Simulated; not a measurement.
# FeO3La, r2SCAN with spin-orbit coupling: a self-consistent calculation at fixed positions

Program: an electronic-structure code (development build), plane waves with its own PAW datasets. The cell is strained, with displaced atoms. It was generated, and needn't be a real material.

## Input

Lengths are in Å, energies in eV and positions fractional. Keys for the starting density, mixing and convergence are left out.

```yaml
crystal:
  lattice:
    - [3.930813, 0.054408, -0.02211]
    - [0.054408, 3.883647, -0.008325]
    - [-0.02211, -0.008325, 3.976164]
  atoms:
    - { symbol: Fe, position: [0.488279, 0.499898, 0.492275], spin: 4, spin_axis: [-0.00556, -0.00209, 0.99998] }
    - { symbol: O, position: [0.499101, 0.490176, 0.990505] }
    - { symbol: O, position: [0.990066, 0.498709, 0.508072] }
    - { symbol: O, position: [0.493081, 0.994591, 0.488157] }
    - { symbol: La, position: [0.005356, 0.990048, 0.000187] }
kpoints:
  mp_grid: { grid: [5, 5, 5], shift: [0.0, 0.5, 0.5] }
magnetization:
  noncollinear: true
  spin_orbit: true
scf:
  occupations: { method: fermi_dirac }
hamiltonian:
  pseudopotentials: { kind: paw_fr }
  xc: r2scan
basis:
  ecutwfc: 500
```

## Result

- Free energy: -12446.4562 eV per cell, -2489.2912 eV per atom (its zero depends on the PAW datasets)
- Energy extrapolated to zero smearing: -12446.4314 eV per cell
- Valence electrons: 45
- k-points at the start of the run: 125
- Spin: spinor wavefunctions
- Total spin moment of the cell: about (0.0, 0.0, 4.3) μB

Electrons near each atom are the smooth valence density's integral over a sphere (radii in Å: Fe 1.40, O 0.95, La 1.40). The spheres may overlap, only waves up to 11 Å⁻¹ are summed, and the values aren't ionic charges. The spin moments are the program's own, under a smooth weight round each atom that overlaps its neighbours', so an atom can show some of a neighbour's spin and they needn't add up to the total.

| Atom | Electrons | Spin moment (x, y, z), μB |
|---|---|---|
| Fe 1 | 16.32 | -0.02, -0.01, 3.65 |
| O 2 | 5.73 | 0.00, 0.00, 0.43 |
| O 3 | 5.73 | 0.00, 0.00, 0.45 |
| O 4 | 5.75 | 0.00, 0.00, 0.49 |
| La 5 | 8.02 | 0.00, 0.00, -0.01 |

Long-wave Fourier components of the smooth valence density, as the integral over the cell of the density times exp(-iG·r), in electrons:

| h k l | d, Å | Re | Im |
|---|---|---|---|
| 0 0 1 | 3.976 | -12.1 | -0.44 |
| 1 0 0 | 3.929 | -12.1 | -1.07 |
| 0 1 0 | 3.882 | -12.1 | 0.17 |
| 1 0 -1 | 2.811 | 10.0 | -0.24 |
| 1 1 0 | 2.801 | 9.95 | 0.55 |
| 0 1 -1 | 2.783 | 9.86 | 0.13 |
| 1 0 1 | 2.780 | 9.77 | 1.37 |
| 0 1 1 | 2.772 | 9.88 | -0.44 |
| 1 -1 0 | 2.724 | 9.64 | -0.06 |
| 1 1 -1 | 2.302 | 3.70 | 0.31 |
| 1 1 1 | 2.278 | 3.61 | -0.02 |
| 1 -1 -1 | 2.252 | 3.42 | -0.70 |
| 1 -1 1 | 2.242 | 3.47 | -1.01 |
| 0 0 2 | 1.988 | 18.6 | 1.31 |

This state isn't known to be the ground state.
